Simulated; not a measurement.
# Na3F3O3Mo, a composed functional: a self-consistent calculation at fixed positions

Program: an electronic-structure code (development build), plane waves with its own PAW datasets. The cell is disordered. It was generated, and needn't be a real material.

## Input

Lengths are in Å, energies in eV and positions fractional. Keys for the starting density, mixing and convergence are left out.

```yaml
crystal:
  lattice:
    - [4.819752, -1.008807, -0.343303]
    - [-0.65347, 4.79697, -0.641563]
    - [-0.191666, 0.565676, 6.479001]
  atoms:
    - { symbol: Na, position: [0.452294, 0.733883, 0.240619] }
    - { symbol: F, position: [0.874775, 0.126813, 0.176782] }
    - { symbol: F, position: [0.068294, 0.926785, 0.06939] }
    - { symbol: F, position: [0.398379, 0.185855, 0.140502] }
    - { symbol: O, position: [0.993604, 0.434843, 0.031378] }
    - { symbol: O, position: [0.197742, 0.867341, 0.684059] }
    - { symbol: O, position: [0.322803, 0.168065, 0.404757] }
    - { symbol: Mo, position: [0.734111, 0.004358, 0.811036] }
    - { symbol: Na, position: [0.851511, 0.433467, 0.47735] }
    - { symbol: Na, position: [0.352489, 0.38598, 0.804298] }
kpoints:
  mp_grid: { grid: [4, 4, 3], shift: [0.0, 0.0, 0.0] }
magnetization:
  spin_polarized: false
scf:
  occupations: { method: fermi_dirac, width: 0.117 }
  lower_state_search: "off"
hamiltonian:
  pseudopotentials: { kind: paw }
  xc:
    exchange: { pbe: { weight: 1.0, kappa: 1.115, mu: 0.1972 } }
    correlation: pbe
basis:
  ecutwfc: 420
```

## Result

- Free energy: -13503.6592 eV per cell, -1350.3659 eV per atom (its zero depends on the PAW datasets)
- Energy extrapolated to zero smearing: -13503.4223 eV per cell
- Valence electrons: 80
- k-points at the start of the run: 26
- Spin: not polarised

Electrons near each atom are the smooth valence density's integral over a sphere (radii in Å: Na 1.40, F 0.96, O 0.95, Mo 1.40). The spheres may overlap, only waves up to 11 Å⁻¹ are summed, and the values aren't ionic charges.

| Atom | Electrons |
|---|---|
| Na 1 | 8.23 |
| F 2 | 6.63 |
| F 3 | 6.63 |
| F 4 | 6.61 |
| O 5 | 5.33 |
| O 6 | 5.35 |
| O 7 | 5.29 |
| Mo 8 | 12.05 |
| Na 9 | 8.26 |
| Na 10 | 8.33 |

Long-wave Fourier components of the smooth valence density, as its integral over the cell times exp(-iG·r), in electrons:

| h k l | d, Å | Re | Im |
|---|---|---|---|
| 0 0 1 | 6.440 | 11.4 | -3.52 |
| 1 0 0 | 4.629 | 1.53 | -3.48 |
| 0 1 0 | 4.607 | 10.8 | -11.2 |
| 1 0 -1 | 4.029 | 6.13 | -1.82 |
| 1 -1 0 | 3.988 | -1.25 | 3.09 |
| 0 1 -1 | 3.905 | 10.2 | -1.01 |
| 0 1 1 | 3.607 | 6.58 | -1.28 |
| 1 0 1 | 3.537 | 0.92 | -0.37 |
| 1 -1 -1 | 3.461 | 8.40 | 6.72 |
| 1 -1 1 | 3.324 | 4.43 | 11.3 |
| 0 0 2 | 3.220 | -9.45 | -3.94 |
| 1 1 0 | 2.832 | 2.18 | 0.47 |
| 1 0 -2 | 2.831 | 21.7 | 12.0 |
| 0 1 -2 | 2.750 | -14.0 | 1.06 |

This state isn't known to be the ground state.
